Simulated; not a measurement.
# Sc3HfC4, a composed functional: a self-consistent calculation at fixed positions

Program: an electronic-structure code (development build), plane waves with its own PAW datasets. The cell is a known structure type with other elements put in, then strained and with its atoms displaced. It was generated, and needn't be a real material.

## Input

Lengths are in Å, energies in eV and positions fractional. Keys for the starting density, mixing and convergence are left out.

```yaml
crystal:
  lattice:
    - [-0.001083, 4.520715, 0.001426]
    - [3.498107, -0.000838, 0.000958]
    - [1.746815, 2.257984, -6.188038]
  atoms:
    - { symbol: Sc, position: [0.995242, 0.496956, 0.006029] }
    - { symbol: Sc, position: [0.685897, 0.699114, 0.618849] }
    - { symbol: Sc, position: [0.313415, 0.30882, 0.371899] }
    - { symbol: Hf, position: [0.499984, 0.00727, 0.004085] }
    - { symbol: C, position: [0.034113, 0.875941, 0.257885] }
    - { symbol: C, position: [0.71078, 0.872759, 0.248255] }
    - { symbol: C, position: [0.955576, 0.128827, 0.754434] }
    - { symbol: C, position: [0.293515, 0.124572, 0.749148] }
kpoints:
  mp_grid: { grid: [4, 5, 3], shift: [0.5, 0.0, 0.5] }
magnetization:
  spin_polarized: false
scf:
  occupations: { method: fermi_dirac }
  lower_state_search: "off"
hamiltonian:
  pseudopotentials: { kind: paw }
  xc: { exchange: b88, correlation: pbe }
basis:
  ecutwfc: 420
```

## Result

- Free energy: -23188.8730 eV per cell, -2898.6091 eV per atom (its zero depends on the PAW datasets)
- Energy extrapolated to zero smearing: -23188.8178 eV per cell
- Valence electrons: 75
- k-points at the start of the run: 30
- Spin: not polarised

Electrons near each atom are the smooth valence density's integral over a sphere (radii in Å: Sc 1.40, Hf 1.40, C 1.06). The spheres may overlap, only waves up to 11 Å⁻¹ are summed, and the values aren't ionic charges.

| Atom | Electrons |
|---|---|
| Sc 1 | 9.99 |
| Sc 2 | 9.78 |
| Sc 3 | 9.80 |
| Hf 4 | 24.74 |
| C 5 | 4.10 |
| C 6 | 4.12 |
| C 7 | 4.03 |
| C 8 | 4.03 |

Long-wave Fourier components of the smooth valence density, as its integral over the cell times exp(-iG·r), in electrons:

| h k l | d, Å | Re | Im |
|---|---|---|---|
| 0 0 1 | 6.189 | 19.4 | -1.35 |
| 1 0 0 | 4.247 | -14.8 | 0.45 |
| 1 0 1 | 4.245 | -14.5 | 0.27 |
| 0 1 0 | 3.367 | 14.4 | -0.89 |
| 0 1 1 | 3.366 | 13.3 | -1.37 |
| 0 0 2 | 3.095 | 14.8 | -1.11 |
| 1 0 -1 | 3.049 | -2.79 | -0.13 |
| 1 0 2 | 3.047 | -2.73 | 1.56 |
| 1 -1 0 | 2.767 | -6.19 | -0.42 |
| 1 1 1 | 2.766 | -6.17 | 1.14 |
| 0 1 -1 | 2.669 | 14.5 | -1.27 |
| 0 1 2 | 2.667 | 14.9 | -0.67 |
| 1 -1 1 | 2.526 | -28.9 | -0.71 |
| 1 -1 -1 | 2.526 | -28.0 | -0.90 |

This state isn't known to be the ground state.
